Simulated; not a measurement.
# Er2Se4Rb2, r2SCAN: a self-consistent calculation at fixed positions

Program: an electronic-structure code (development build), plane waves with its own PAW datasets. The cell is a known structure type with other elements put in, at an estimated volume. It was generated, and needn't be a real material.

## Input

Lengths are in Å, energies in eV and positions fractional. Keys for the starting density, mixing and convergence are left out.

```yaml
crystal:
  lattice:
    - [8.375668, 0.0, 0.0]
    - [-2.093917, 3.626772, 0.0]
    - [0.0, -2.417845, 7.906196]
  atoms:
    - { symbol: Er, position: [0.25, 0.0, 0.5], spin: 3.0 }
    - { symbol: Er, position: [0.75, 0.0, 0.5], spin: -3.0 }
    - { symbol: Se, position: [0.11555, 0.4622, 0.6933] }
    - { symbol: Se, position: [0.61555, 0.4622, 0.6933] }
    - { symbol: Se, position: [0.38445, 0.5378, 0.3067] }
    - { symbol: Se, position: [0.88445, 0.5378, 0.3067] }
    - { symbol: Rb, position: [0.0, 0.0, 0.0] }
    - { symbol: Rb, position: [0.5, 0.0, 0.0] }
kpoints:
  mp_grid: { grid: [3, 5, 3], shift: [0.0, 0.0, 0.5] }
magnetization:
  spin_polarized: true
scf:
  occupations: { method: fermi_dirac }
hamiltonian:
  pseudopotentials: { kind: paw }
  xc: r2scan
basis:
  ecutwfc: 500
```

## Result

- Free energy: -52683.6714 eV per cell, -6585.4589 eV per atom (its zero depends on the PAW datasets)
- Energy extrapolated to zero smearing: -52683.6689 eV per cell
- Valence electrons: 126
- k-points at the start of the run: 23
- Spin: collinear
- Total spin moment of the cell: about 0.0 μB

Electrons near each atom are the smooth valence density's integral over a sphere (radii in Å: Er 1.40, Se 1.40, Rb 1.40). The spheres may overlap, only waves up to 11 Å⁻¹ are summed, and the values aren't ionic charges. The spin moments are the program's own, from other spheres that don't overlap.

| Atom | Electrons | Spin moment, μB |
|---|---|---|
| Er 1 | 19.73 | 2.95 |
| Er 2 | 19.73 | -2.95 |
| Se 3 | 15.17 | 0.00 |
| Se 4 | 15.17 | 0.00 |
| Se 5 | 15.17 | 0.00 |
| Se 6 | 15.17 | 0.00 |
| Rb 7 | 7.45 | 0.00 |
| Rb 8 | 7.45 | 0.00 |

Long-wave Fourier components of the smooth valence density, as its integral over the cell times exp(-iG·r), in electrons:

| h k l | d, Å | Re | Im |
|---|---|---|---|
| 0 0 1 | 7.906 | -46.1 | 0.00 |
| 0 0 2 | 3.953 | 5.53 | 0.00 |
| 0 1 -1 | 3.585 | -15.7 | 0.00 |
| 2 -1 0 | 3.585 | -15.7 | 0.00 |
| 2 0 0 | 3.585 | -15.7 | 0.00 |
| 0 1 0 | 3.468 | -5.49 | 0.00 |
| 2 -1 1 | 3.468 | -5.49 | 0.00 |
| 2 0 -1 | 3.468 | -5.49 | 0.00 |
| 2 0 1 | 3.094 | 77.8 | 0.00 |
| 0 1 -2 | 3.094 | 77.8 | 0.00 |
| 2 -1 -1 | 3.094 | 77.8 | 0.00 |
| 0 1 1 | 2.881 | 3.80 | 0.00 |
| 2 -1 2 | 2.881 | 3.80 | 0.00 |
| 2 0 -2 | 2.881 | 3.81 | 0.00 |

This state isn't known to be the ground state. An open f shell has many self-consistent states, and a run often ends in a higher one.
